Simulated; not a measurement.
# Pb6Yb2, PBE: a self-consistent calculation at fixed positions

Program: an electronic-structure code (development build), plane waves with its own PAW datasets. The cell matches entry 1538901 of the Crystallography Open Database, at 1.038 times its volume per atom.

## Input

Lengths are in Å, energies in eV and positions fractional. Keys for the starting density, mixing and convergence are left out.

```yaml
crystal:
  lattice:
    - [4.92808691, 0.0, 4.92808691]
    - [0.0, 4.92808691, 0.0]
    - [4.92808691, 0.0, -4.92808691]
  atoms:
    - { symbol: Pb, position: [0.25, 0.5, 0.75] }
    - { symbol: Pb, position: [0.75, 0.5, 0.25] }
    - { symbol: Pb, position: [0.0, 0.0, 0.5] }
    - { symbol: Pb, position: [0.5, 0.0, 0.0] }
    - { symbol: Pb, position: [0.25, 0.5, 0.25] }
    - { symbol: Pb, position: [0.75, 0.5, 0.75] }
    - { symbol: Yb, position: [0.0, 0.0, 0.0], spin: 1.0 }
    - { symbol: Yb, position: [0.5, 0.0, 0.5], spin: 1.0 }
kpoints:
  mp_grid: { grid: [3, 4, 3], shift: [0.5, 0.5, 0.5] }
magnetization:
  spin_polarized: true
scf:
  occupations: { method: cold, width: 0.2755 }
hamiltonian:
  pseudopotentials: { kind: paw }
  xc: pbe
basis:
  ecutwfc: 420
```

## Result

- Free energy: -99030.7329 eV per cell, -12378.8416 eV per atom (its zero depends on the PAW datasets)
- Energy extrapolated to zero smearing: -99030.9153 eV per cell
- Valence electrons: 132
- k-points at the start of the run: 6
- Spin: collinear
- Total spin moment of the cell: about 0.7 μB

Electrons near each atom are the smooth valence density's integral over a sphere (radii in Å: Pb 1.40, Yb 1.40). The spheres may overlap, only waves up to 11 Å⁻¹ are summed, and the values aren't ionic charges. The spin moments are the program's own, from other spheres that don't overlap.

| Atom | Electrons | Spin moment, μB |
|---|---|---|
| Pb 1 | 12.01 | -0.01 |
| Pb 2 | 12.01 | -0.01 |
| Pb 3 | 12.01 | -0.01 |
| Pb 4 | 12.01 | -0.01 |
| Pb 5 | 12.01 | -0.01 |
| Pb 6 | 12.01 | -0.01 |
| Yb 7 | 21.99 | 0.43 |
| Yb 8 | 21.99 | 0.43 |

Long-wave Fourier components of the smooth valence density, as its integral over the cell times exp(-iG·r), in electrons:

| h k l | d, Å | Re | Im |
|---|---|---|---|
| 0 1 0 | 4.928 | 19.0 | 0.00 |
| 1 0 1 | 4.928 | 19.0 | 0.00 |
| 1 0 -1 | 4.928 | 19.0 | 0.00 |
| 0 0 2 | 3.485 | 18.3 | 0.00 |
| 1 1 1 | 3.485 | 18.2 | 0.00 |
| 1 1 -1 | 3.485 | 18.2 | 0.00 |
| 1 -1 1 | 3.485 | 18.2 | 0.00 |
| 1 -1 -1 | 3.485 | 18.2 | 0.00 |
| 2 0 0 | 3.485 | 18.3 | 0.00 |
| 0 1 2 | 2.845 | 74.0 | 0.00 |
| 0 1 -2 | 2.845 | 74.0 | 0.00 |
| 2 1 0 | 2.845 | 74.0 | 0.00 |
| 2 -1 0 | 2.845 | 74.0 | 0.00 |
| 0 2 0 | 2.464 | 64.1 | 0.00 |

A later search on this cell and these settings reached a state 41 meV per atom lower, so the state above isn't the ground state.
